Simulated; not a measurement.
# Sr2H2Bi2, a composed functional: a self-consistent calculation at fixed positions

Program: an electronic-structure code (development build), plane waves with its own PAW datasets. The cell is a known structure type with other elements put in, at an estimated volume. It was generated, and needn't be a real material.

## Input

Lengths are in Å, energies in eV and positions fractional. Keys for the starting density, mixing and convergence are left out.

```yaml
crystal:
  lattice:
    - [4.633837, 0.0, 0.0]
    - [-2.316918, 4.01302, 0.0]
    - [0.0, 0.0, 8.058846]
  atoms:
    - { symbol: Sr, position: [0.0, 0.0, 0.0] }
    - { symbol: Sr, position: [0.0, 0.0, 0.5] }
    - { symbol: H, position: [0.3333, 0.6667, 0.25] }
    - { symbol: H, position: [0.6666, 0.3333, 0.75] }
    - { symbol: Bi, position: [0.3333, 0.6667, 0.75] }
    - { symbol: Bi, position: [0.6666, 0.3333, 0.25] }
kpoints:
  mp_grid: { grid: [3, 3, 1], shift: [0, 0, 0] }
magnetization:
  spin_polarized: false
scf:
  occupations: { method: fermi_dirac }
hamiltonian:
  pseudopotentials: { kind: paw }
  xc:
    exchange: hjs_pbesol
    correlation: pbesol
    exx: { coeff: 0.249, omega: 0.267 }
basis:
  ecutwfc: 420
```

## Result

The hybrid ran on the mesh above. Its free energy and density were then corrected to a 5×5×3 mesh, by adding the change that a PBEsol run showed between the two meshes.

- Free energy: -31620.7687 eV per cell, -5270.1281 eV per atom (its zero depends on the PAW datasets)
- Valence electrons: 52
- k-points at the start of the run: 4
- Spin: not polarised

Electrons near each atom are the smooth valence density's integral over a sphere (radii in Å: Sr 1.40, H 0.66, Bi 1.40). The spheres may overlap, only waves up to 11 Å⁻¹ are summed, and the values aren't ionic charges.

| Atom | Electrons |
|---|---|
| Sr 1 | 8.03 |
| Sr 2 | 8.03 |
| H 3 | 0.46 |
| H 4 | 0.46 |
| Bi 5 | 12.95 |
| Bi 6 | 12.95 |

Long-wave Fourier components of the smooth valence density, as its integral over the cell times exp(-iG·r), in electrons:

| h k l | d, Å | Re | Im |
|---|---|---|---|
| 0 0 2 | 4.029 | -9.76 | 0.00 |
| 1 0 0 | 4.013 | 1.04 | 0.00 |
| 1 -1 0 | 4.013 | 1.04 | 0.00 |
| 0 1 0 | 4.013 | 1.04 | 0.00 |
| 1 0 1 | 3.592 | 15.1 | 0.00 |
| 1 0 -1 | 3.592 | -15.1 | 0.00 |
| 1 -1 1 | 3.592 | -15.1 | 0.00 |
| 1 -1 -1 | 3.592 | 15.1 | 0.00 |
| 0 1 1 | 3.592 | -15.1 | 0.00 |
| 0 1 -1 | 3.592 | 15.1 | 0.00 |
| 1 0 2 | 2.843 | 16.6 | 0.00 |
| 1 0 -2 | 2.843 | 16.6 | 0.00 |
| 1 -1 2 | 2.843 | 16.6 | 0.00 |
| 1 -1 -2 | 2.843 | 16.6 | 0.00 |

This state isn't known to be the ground state.
